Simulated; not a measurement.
# V4Cl8, r2SCAN: a self-consistent calculation at fixed positions

Program: an electronic-structure code (development build), plane waves with its own PAW datasets. The cell is a known structure type with other elements put in, at an estimated volume. It was generated, and needn't be a real material.

## Input

Lengths are in Å, energies in eV and positions fractional. Keys for the starting density, mixing and convergence are left out.

```yaml
crystal:
  lattice:
    - [6.46369659, 0.0, 0.0]
    - [0.0, 6.53780412, 0.0]
    - [-1.05545678, 0.0, 6.58946631]
  atoms:
    - { symbol: V, position: [0.2728, 0.0337, 0.2088] }
    - { symbol: V, position: [0.7272, 0.5337, 0.2912] }
    - { symbol: V, position: [0.7272, 0.9663, 0.7912] }
    - { symbol: V, position: [0.2728, 0.4663, 0.7088] }
    - { symbol: Cl, position: [0.0773, 0.3133, 0.3046] }
    - { symbol: Cl, position: [0.9227, 0.8133, 0.1954] }
    - { symbol: Cl, position: [0.9227, 0.6867, 0.6954] }
    - { symbol: Cl, position: [0.0773, 0.1867, 0.8046] }
    - { symbol: Cl, position: [0.4619, 0.7882, 0.4362] }
    - { symbol: Cl, position: [0.5381, 0.2882, 0.0638] }
    - { symbol: Cl, position: [0.5381, 0.2118, 0.5638] }
    - { symbol: Cl, position: [0.4619, 0.7118, 0.9362] }
kpoints:
  mp_grid: { grid: [3, 3, 3], shift: [0.0, 0.0, 0.5] }
magnetization:
  spin_polarized: false
scf:
  occupations: { method: fermi_dirac, width: 0.0143 }
  lower_state_search: "off"
hamiltonian:
  pseudopotentials: { kind: paw }
  xc: r2scan
basis:
  ecutwfc: 500
```

## Result

- Free energy: -20343.0410 eV per cell, -1695.2534 eV per atom (its zero depends on the PAW datasets)
- Energy extrapolated to zero smearing: -20343.0302 eV per cell
- Valence electrons: 108
- k-points at the start of the run: 10
- Spin: not polarised

Electrons near each atom are the smooth valence density's integral over a sphere (radii in Å: V 1.40, Cl 1.28). The spheres may overlap, only waves up to 11 Å⁻¹ are summed, and the values aren't ionic charges.

| Atom | Electrons |
|---|---|
| V 1 | 11.71 |
| V 2 | 11.71 |
| V 3 | 11.71 |
| V 4 | 11.71 |
| Cl 5 | 6.25 |
| Cl 6 | 6.25 |
| Cl 7 | 6.25 |
| Cl 8 | 6.25 |
| Cl 9 | 6.25 |
| Cl 10 | 6.25 |
| Cl 11 | 6.25 |
| Cl 12 | 6.25 |

Long-wave Fourier components of the smooth valence density, as the integral over the cell of the density times exp(-iG·r), in electrons:

| h k l | d, Å | Re | Im |
|---|---|---|---|
| 1 0 0 | 6.382 | -8.46 | 0.00 |
| 0 1 1 | 4.641 | 8.28 | 0.00 |
| 0 1 -1 | 4.641 | 8.28 | 0.00 |
| 1 1 0 | 4.567 | -12.8 | 0.00 |
| 1 -1 0 | 4.567 | 12.8 | 0.00 |
| 1 1 -1 | 3.970 | 38.1 | 0.00 |
| 1 -1 -1 | 3.970 | 38.1 | 0.00 |
| 1 1 1 | 3.569 | -27.5 | 0.00 |
| 1 -1 1 | 3.569 | -27.5 | 0.00 |
| 0 0 2 | 3.295 | -32.1 | 0.00 |
| 0 2 0 | 3.269 | 7.03 | 0.00 |
| 2 0 0 | 3.191 | -11.1 | 0.00 |
| 1 0 -2 | 3.137 | -6.35 | 0.00 |
| 0 1 2 | 2.942 | -5.07 | 0.00 |

This state isn't known to be the ground state.
